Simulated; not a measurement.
# SrPt, r2SCAN: a self-consistent calculation at fixed positions

Program: an electronic-structure code (development build), plane waves with its own PAW datasets. The cell is a known structure type with other elements put in, then strained and with its atoms displaced. It was generated, and needn't be a real material.

## Input

Lengths are in Å, energies in eV and positions fractional. Keys for the starting density, mixing and convergence are left out.

```yaml
crystal:
  lattice:
    - [-0.04328, 2.724477, 2.718488]
    - [2.65861, 0.017487, 2.657721]
    - [2.763476, 2.768575, -0.087379]
  atoms:
    - { symbol: Sr, position: [0.487649, 0.421788, 0.573682] }
    - { symbol: Pt, position: [0.077896, 0.902262, 0.062404] }
kpoints:
  mp_grid: { grid: [6, 6, 6], shift: [0.5, 0.0, 0.5] }
magnetization:
  spin_polarized: false
scf:
  occupations: { method: fermi_dirac }
  lower_state_search: "off"
hamiltonian:
  pseudopotentials: { kind: paw }
  xc: r2scan
basis:
  ecutwfc: 500
```

## Result

- Free energy: -16091.6887 eV per cell, -8045.8444 eV per atom (its zero depends on the PAW datasets)
- Energy extrapolated to zero smearing: -16091.6880 eV per cell
- Valence electrons: 28
- k-points at the start of the run: 108
- Spin: not polarised

Electrons near each atom are the smooth valence density's integral over a sphere (radii in Å: Sr 1.40, Pt 1.40). The spheres may overlap, only waves up to 11 Å⁻¹ are summed, and the values aren't ionic charges.

| Atom | Electrons |
|---|---|
| Sr 1 | 8.56 |
| Pt 2 | 17.35 |

Long-wave Fourier components of the smooth valence density, as its integral over the cell times exp(-iG·r), in electrons:

| h k l | d, Å | Re | Im |
|---|---|---|---|
| 0 0 1 | 3.248 | 6.34 | -2.23 |
| 1 0 0 | 3.179 | 5.24 | -5.83 |
| 1 1 1 | 3.112 | 6.11 | -3.52 |
| 0 1 0 | 3.086 | 4.96 | 4.22 |
| 1 0 1 | 2.737 | 10.2 | -9.33 |
| 0 1 1 | 2.729 | 13.9 | 2.34 |
| 1 1 0 | 2.729 | 13.4 | 3.44 |
| 1 0 -1 | 1.984 | 8.21 | 0.53 |
| 1 1 2 | 1.954 | 6.87 | -4.52 |
| 0 1 -1 | 1.941 | 4.46 | 6.84 |
| 2 1 1 | 1.924 | 6.36 | -3.73 |
| 1 -1 0 | 1.912 | 4.51 | -6.08 |
| 1 2 1 | 1.879 | 6.96 | 3.02 |
| 0 1 2 | 1.683 | 3.19 | -0.19 |

This state isn't known to be the ground state.
